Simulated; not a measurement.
# B2Pu2, PBE: a self-consistent calculation at fixed positions

Program: an electronic-structure code (development build), plane waves with its own PAW datasets. The cell matches entry 2310097 of the Crystallography Open Database, at 1.010 times its volume per atom.

## Input

Lengths are in Å, energies in eV and positions fractional. Keys for the starting density, mixing and convergence are left out.

```yaml
crystal:
  lattice:
    - [2.46822519, 2.46822519, 4.93645038]
    - [-2.46822519, 2.46822519, 0.0]
    - [2.46822519, 2.46822519, 0.0]
  atoms:
    - { symbol: B, position: [0.0, 0.5, 0.5] }
    - { symbol: B, position: [0.5, 0.0, 0.5] }
    - { symbol: Pu, position: [0.0, 0.0, 0.0] }
    - { symbol: Pu, position: [0.5, 0.5, 0.0] }
kpoints:
  mp_grid: { grid: [4, 5, 6], shift: [0.5, 0.0, 0.0] }
magnetization:
  spin_polarized: true
scf:
  occupations: { method: fermi_dirac, width: 0.0461 }
hamiltonian:
  pseudopotentials: { kind: paw }
  xc: pbe
basis:
  ecutwfc: 420
```

## Result

- Free energy: -30453.4105 eV per cell, -7613.3526 eV per atom (its zero depends on the PAW datasets)
- Energy extrapolated to zero smearing: -30453.3839 eV per cell
- Valence electrons: 38
- k-points at the start of the run: 60 (the crystal's symmetry wasn't imposed)
- Spin: collinear
- Total spin moment of the cell: about 0.0 μB

Electrons near each atom are the smooth valence density's integral over a sphere (radii in Å: B 1.15, Pu 1.40). The spheres may overlap, only waves up to 11 Å⁻¹ are summed, and the values aren't ionic charges. The spin moments are the program's own, from other spheres that don't overlap.

| Atom | Electrons | Spin moment, μB |
|---|---|---|
| B 1 | 2.96 | -0.03 |
| B 2 | 2.96 | 0.03 |
| Pu 3 | 13.56 | -3.96 |
| Pu 4 | 13.56 | 3.96 |

Long-wave Fourier components of the smooth valence density, as the integral over the cell of the density times exp(-iG·r), in electrons:

| h k l | d, Å | Re | Im |
|---|---|---|---|
| 1 -1 0 | 2.850 | 11.1 | 0.00 |
| 1 1 0 | 2.850 | 11.1 | 0.00 |
| 2 0 1 | 2.850 | 11.1 | 0.00 |
| 0 0 1 | 2.850 | 11.1 | 0.00 |
| 1 1 1 | 2.468 | 12.7 | 0.00 |
| 1 -1 1 | 2.468 | 12.7 | 0.00 |
| 2 0 0 | 2.468 | 12.8 | 0.00 |
| 0 2 0 | 1.745 | 4.83 | 0.00 |
| 3 1 1 | 1.745 | 4.86 | 0.00 |
| 3 -1 1 | 1.745 | 4.86 | 0.00 |
| 1 -1 -1 | 1.745 | 4.85 | 0.00 |
| 2 0 2 | 1.745 | 4.84 | 0.00 |
| 1 1 -1 | 1.745 | 4.85 | 0.00 |
| 0 2 1 | 1.488 | 2.00 | 0.00 |

This state isn't known to be the ground state. An open f shell has many self-consistent states, and a run often ends in a higher one.
